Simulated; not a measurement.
# Sr8Pd8Al3Sn, r2SCAN: a self-consistent calculation at fixed positions

Program: an electronic-structure code (development build), plane waves with its own PAW datasets. The cell is a crystal's, with a point defect. It was generated, and needn't be a real material.

## Input

Lengths are in Å, energies in eV and positions fractional. Keys for the starting density, mixing and convergence are left out.

```yaml
crystal:
  lattice:
    - [-5.409319, -0.115521, 9.386643]
    - [5.35485, 0.007618, 3.097594]
    - [0.038142, 7.782287, 3.051508]
  atoms:
    - { symbol: Sr, position: [0.158249, 0.471806, 0.107898] }
    - { symbol: Sr, position: [0.671249, 0.989067, 0.10493] }
    - { symbol: Sr, position: [0.368454, 0.005987, 0.869589] }
    - { symbol: Sr, position: [0.887545, 0.543132, 0.876039] }
    - { symbol: Sr, position: [0.200124, 0.311496, 0.604666] }
    - { symbol: Sr, position: [0.6955, 0.883395, 0.555967] }
    - { symbol: Sr, position: [0.07386, 0.937576, 0.435287] }
    - { symbol: Sr, position: [0.523901, 0.382377, 0.458243] }
    - { symbol: Pd, position: [0.378122, 0.710209, 0.234656] }
    - { symbol: Pd, position: [0.887981, 0.188756, 0.248136] }
    - { symbol: Pd, position: [0.157926, 0.818408, 0.731393] }
    - { symbol: Pd, position: [0.643327, 0.308014, 0.782422] }
    - { symbol: Pd, position: [0.411854, 0.592674, 0.722373] }
    - { symbol: Pd, position: [0.900877, 0.08701, 0.76538] }
    - { symbol: Pd, position: [0.383961, 0.213298, 0.267487] }
    - { symbol: Pd, position: [0.865333, 0.666909, 0.238373] }
    - { symbol: Al, position: [0.987238, 0.985205, 0.005769] }
    - { symbol: Al, position: [0.48363, 0.504226, 0.978653] }
    - { symbol: Sn, position: [0.368984, 0.884652, 0.481515] }
    - { symbol: Al, position: [0.88976, 0.355637, 0.46785] }
kpoints:
  mp_grid: { grid: [2, 3, 3], shift: [0.5, 0.0, 0.5] }
magnetization:
  spin_polarized: false
scf:
  occupations: { method: fermi_dirac, width: 0.0148 }
  lower_state_search: "off"
hamiltonian:
  pseudopotentials: { kind: paw }
  xc: r2scan
basis:
  ecutwfc: 500
```

## Result

- Free energy: -91997.4991 eV per cell, -4599.8750 eV per atom (its zero depends on the PAW datasets)
- Energy extrapolated to zero smearing: -91997.4933 eV per cell
- Valence electrons: 247
- k-points at the start of the run: 9
- Spin: not polarised

Electrons near each atom are the smooth valence density's integral over a sphere (radii in Å: Sr 1.40, Pd 1.40, Al 1.40, Sn 1.40). The spheres may overlap, only waves up to 11 Å⁻¹ are summed, and the values aren't ionic charges.

| Atom | Electrons |
|---|---|
| Sr 1 | 8.00 |
| Sr 2 | 8.03 |
| Sr 3 | 8.04 |
| Sr 4 | 8.02 |
| Sr 5 | 8.08 |
| Sr 6 | 8.01 |
| Sr 7 | 8.08 |
| Sr 8 | 8.13 |
| Pd 9 | 17.33 |
| Pd 10 | 17.41 |
| Pd 11 | 17.39 |
| Pd 12 | 17.23 |
| Pd 13 | 17.44 |
| Pd 14 | 17.32 |
| Pd 15 | 17.43 |
| Pd 16 | 17.29 |
| Al 17 | 2.14 |
| Al 18 | 2.12 |
| Sn 19 | 12.69 |
| Al 20 | 2.19 |

Long-wave Fourier components of the smooth valence density, as its integral over the cell times exp(-iG·r), in electrons:

| h k l | d, Å | Re | Im |
|---|---|---|---|
| 1 0 0 | 10.303 | -9.34 | -10.6 |
| 0 0 1 | 7.808 | -14.5 | 1.98 |
| 1 0 1 | 7.426 | 13.2 | 15.7 |
| 0 1 0 | 6.065 | 11.4 | 2.22 |
| 1 0 -1 | 5.463 | 9.03 | 16.7 |
| 1 -1 0 | 5.368 | -10.3 | 3.33 |
| 0 1 1 | 5.324 | -10.8 | -3.30 |
| 2 0 0 | 5.152 | 1.53 | 59.6 |
| 1 1 0 | 5.096 | 42.6 | 2.34 |
| 2 0 1 | 5.083 | 44.0 | -3.53 |
| 1 1 1 | 5.070 | -10.7 | 56.4 |
| 1 -1 -1 | 4.450 | -16.6 | 6.04 |
| 1 -1 1 | 4.397 | -6.55 | 0.44 |
| 0 1 -1 | 4.390 | -10.1 | -7.15 |

This state isn't known to be the ground state.
